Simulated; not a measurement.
# O7Ni4Te, PBE: a self-consistent calculation at fixed positions

Program: an electronic-structure code (development build), plane waves with its own PAW datasets. The cell is a known structure type with other elements put in, then strained and with its atoms displaced. It was generated, and needn't be a real material.

## Input

Lengths are in Å, energies in eV and positions fractional. Keys for the starting density, mixing and convergence are left out.

```yaml
crystal:
  lattice:
    - [-0.21027, 3.844096, 4.093878]
    - [3.89584, -0.162315, 4.045924]
    - [3.782527, 3.682829, -0.049002]
  atoms:
    - { symbol: O, position: [0.751654, 0.74723, 0.74777] }
    - { symbol: O, position: [0.745511, 0.2554, 0.246844] }
    - { symbol: O, position: [0.750992, 0.254008, 0.747702] }
    - { symbol: O, position: [0.254696, 0.744361, 0.744674] }
    - { symbol: O, position: [0.247478, 0.75211, 0.252464] }
    - { symbol: O, position: [0.750585, 0.747644, 0.254133] }
    - { symbol: O, position: [0.254994, 0.253524, 0.74396] }
    - { symbol: Ni, position: [0.627166, 0.630476, 0.618091] }
    - { symbol: Ni, position: [0.121997, 0.630286, 0.622646] }
    - { symbol: Ni, position: [0.623969, 0.6298, 0.121928] }
    - { symbol: Ni, position: [0.631325, 0.119782, 0.619595] }
    - { symbol: Te, position: [0.004769, 0.999751, 0.001938] }
kpoints:
  mp_grid: { grid: [4, 4, 4], shift: [0.0, 0.0, 0.0] }
magnetization:
  spin_polarized: false
scf:
  occupations: { method: fermi_dirac }
  lower_state_search: "off"
hamiltonian:
  pseudopotentials: { kind: paw }
  xc: pbe
basis:
  ecutwfc: 420
```

## Result

- Free energy: -34294.2578 eV per cell, -2857.8548 eV per atom (its zero depends on the PAW datasets)
- Energy extrapolated to zero smearing: -34294.0750 eV per cell
- Valence electrons: 130
- k-points at the start of the run: 36
- Spin: not polarised

Electrons near each atom are the smooth valence density's integral over a sphere (radii in Å: O 0.95, Ni 1.38, Te 1.40). The spheres may overlap, only waves up to 11 Å⁻¹ are summed, and the values aren't ionic charges.

| Atom | Electrons |
|---|---|
| O 1 | 6.14 |
| O 2 | 5.94 |
| O 3 | 5.94 |
| O 4 | 5.95 |
| O 5 | 5.98 |
| O 6 | 6.00 |
| O 7 | 5.82 |
| Ni 8 | 20.39 |
| Ni 9 | 20.28 |
| Ni 10 | 20.09 |
| Ni 11 | 20.03 |
| Te 12 | 14.92 |

Long-wave Fourier components of the smooth valence density, as its integral over the cell times exp(-iG·r), in electrons:

| h k l | d, Å | Re | Im |
|---|---|---|---|
| 1 0 0 | 4.733 | -9.57 | 27.9 |
| 0 1 0 | 4.661 | -9.27 | 28.8 |
| 0 0 1 | 4.471 | -11.4 | 26.2 |
| 1 1 1 | 4.401 | -9.74 | -27.8 |
| 1 1 0 | 4.093 | 15.8 | -0.27 |
| 0 1 1 | 3.933 | 15.2 | -0.73 |
| 1 0 1 | 3.835 | 15.4 | -0.38 |
| 1 0 -1 | 2.871 | 4.41 | -1.40 |
| 1 -1 0 | 2.867 | 4.50 | 0.31 |
| 1 2 1 | 2.803 | 4.41 | -1.70 |
| 0 1 -1 | 2.801 | 4.29 | -0.84 |
| 2 1 1 | 2.796 | 4.33 | -0.14 |
| 1 1 2 | 2.639 | 4.06 | -0.39 |
| 2 1 0 | 2.480 | 25.6 | 12.6 |

This state isn't known to be the ground state.
